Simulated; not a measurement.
# Se2Co2, a composed functional: a self-consistent calculation at fixed positions

Program: an electronic-structure code (development build), plane waves with its own PAW datasets. The cell is strained, with displaced atoms. It was generated, and needn't be a real material.

## Input

Lengths are in Å, energies in eV and positions fractional. Keys for the starting density, mixing and convergence are left out.

```yaml
crystal:
  lattice:
    - [1.825033, 3.070109, -0.039767]
    - [-1.725898, 3.012873, -0.093887]
    - [0.077741, -0.110845, 5.105327]
  atoms:
    - { symbol: Se, position: [0.448232, 0.243138, 0.202521] }
    - { symbol: Se, position: [0.660947, 0.753072, 0.723886] }
    - { symbol: Co, position: [0.998068, 0.010591, 0.035654] }
    - { symbol: Co, position: [0.0071, 0.994067, 0.464919] }
kpoints:
  mp_grid: { grid: [4, 4, 2], shift: [0, 0, 0] }
magnetization:
  spin_polarized: false
scf:
  occupations: { method: fermi_dirac, width: 0.0921 }
hamiltonian:
  pseudopotentials: { kind: paw }
  xc:
    exchange: pbe
    correlation: pbe
    exx: [{ coeff: 0.184, omega: 1.118 }, { coeff: 0.039 }]
basis:
  ecutwfc: 420
```

## Result

The hybrid ran on the mesh above. Its free energy and density were then corrected to a 6×6×4 mesh, by adding the change that a PBE run showed between the two meshes.

- Free energy: -21187.4075 eV per cell, -5296.8519 eV per atom (its zero depends on the PAW datasets)
- Valence electrons: 66
- k-points at the start of the run: 20
- Spin: not polarised

Electrons near each atom are the smooth valence density's integral over a sphere (radii in Å: Se 1.40, Co 1.39). The spheres may overlap, only waves up to 11 Å⁻¹ are summed, and the values aren't ionic charges.

| Atom | Electrons |
|---|---|
| Se 1 | 16.01 |
| Se 2 | 15.23 |
| Co 3 | 17.79 |
| Co 4 | 17.25 |

Long-wave Fourier components of the smooth valence density, as the integral over the cell of the density times exp(-iG·r), in electrons:

| h k l | d, Å | Re | Im |
|---|---|---|---|
| 0 0 1 | 5.100 | 1.77 | -6.27 |
| 1 0 0 | 3.110 | 9.41 | 5.53 |
| 1 1 0 | 3.038 | 12.2 | 3.85 |
| 0 1 0 | 3.020 | 26.0 | -0.38 |
| 1 1 -1 | 2.663 | -13.5 | 13.3 |
| 1 0 1 | 2.661 | -13.3 | -3.10 |
| 0 1 -1 | 2.656 | 19.5 | -0.28 |
| 1 0 -1 | 2.649 | 9.55 | -0.17 |
| 1 1 1 | 2.561 | 13.8 | -7.10 |
| 0 0 2 | 2.550 | 3.69 | -8.70 |
| 0 1 1 | 2.545 | -18.7 | -11.0 |
| 1 1 -2 | 1.997 | 23.3 | -6.30 |
| 0 1 -2 | 1.997 | 19.2 | -0.85 |
| 1 0 2 | 1.976 | 28.0 | 0.96 |

This state isn't known to be the ground state. Spin polarisation was switched off, and a magnetic state may lie much lower.
